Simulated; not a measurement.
# Mg8Ti4, a composed functional: a self-consistent calculation at fixed positions

Program: an electronic-structure code (development build), plane waves with its own PAW datasets. The cell is a known structure type with other elements put in, then strained and with its atoms displaced. It was generated, and needn't be a real material.

## Input

Lengths are in Å, energies in eV and positions fractional. Keys for the starting density, mixing and convergence are left out.

```yaml
crystal:
  lattice:
    - [2.535502, 4.579948, 0.072181]
    - [-2.588782, 4.610709, 0.16148]
    - [-0.144777, 0.218713, 8.722754]
  atoms:
    - { symbol: Mg, position: [0.996322, 0.010458, 0.995819] }
    - { symbol: Mg, position: [0.006385, 0.000705, 0.508969] }
    - { symbol: Mg, position: [0.815714, 0.812409, 0.245505] }
    - { symbol: Mg, position: [0.160145, 0.679614, 0.749246] }
    - { symbol: Mg, position: [0.345003, 0.847574, 0.246627] }
    - { symbol: Mg, position: [0.166746, 0.167505, 0.765435] }
    - { symbol: Mg, position: [0.852614, 0.324991, 0.253675] }
    - { symbol: Mg, position: [0.669335, 0.155485, 0.748408] }
    - { symbol: Ti, position: [0.3427, 0.341329, 0.059129] }
    - { symbol: Ti, position: [0.661107, 0.670698, 0.562781] }
    - { symbol: Ti, position: [0.316269, 0.331979, 0.43572] }
    - { symbol: Ti, position: [0.680695, 0.647461, 0.936029] }
kpoints:
  mp_grid: { grid: [4, 4, 2], shift: [0.5, 0.0, 0.0] }
magnetization:
  spin_polarized: false
scf:
  occupations: { method: fermi_dirac }
  lower_state_search: "off"
hamiltonian:
  pseudopotentials: { kind: paw }
  xc: { exchange: { rpbe: 0.57, slater: 0.43 }, correlation: lda }
basis:
  ecutwfc: 420
```

## Result

- Free energy: -25352.2396 eV per cell, -2112.6866 eV per atom (its zero depends on the PAW datasets)
- Energy extrapolated to zero smearing: -25351.9245 eV per cell
- Valence electrons: 128
- k-points at the start of the run: 16
- Spin: not polarised

Electrons near each atom are the smooth valence density's integral over a sphere (radii in Å: Mg 1.40, Ti 1.40). The spheres may overlap, only waves up to 11 Å⁻¹ are summed, and the values aren't ionic charges.

| Atom | Electrons |
|---|---|
| Mg 1 | 9.37 |
| Mg 2 | 9.34 |
| Mg 3 | 9.34 |
| Mg 4 | 9.40 |
| Mg 5 | 9.36 |
| Mg 6 | 9.39 |
| Mg 7 | 9.37 |
| Mg 8 | 9.39 |
| Ti 9 | 10.71 |
| Ti 10 | 10.71 |
| Ti 11 | 10.70 |
| Ti 12 | 10.73 |

Long-wave Fourier components of the smooth valence density, as its integral over the cell times exp(-iG·r), in electrons:

| h k l | d, Å | Re | Im |
|---|---|---|---|
| 0 0 1 | 8.711 | 1.15 | 0.97 |
| 1 1 0 | 4.591 | 3.01 | -3.11 |
| 0 1 0 | 4.493 | 6.25 | -0.41 |
| 1 0 0 | 4.453 | 7.05 | 0.34 |
| 0 0 2 | 4.355 | -6.78 | 0.96 |
| 1 1 1 | 4.148 | -3.05 | 4.30 |
| 0 1 1 | 4.084 | 0.79 | 0.26 |
| 1 1 -1 | 3.980 | 5.31 | -3.50 |
| 1 0 -1 | 3.973 | -1.99 | -0.72 |
| 1 0 1 | 3.957 | 1.89 | 2.18 |
| 0 1 -1 | 3.908 | -2.56 | -2.54 |
| 1 1 2 | 3.242 | 1.85 | -1.10 |
| 0 1 2 | 3.215 | -2.09 | -2.34 |
| 1 0 -2 | 3.121 | -4.21 | -2.43 |

This state isn't known to be the ground state.
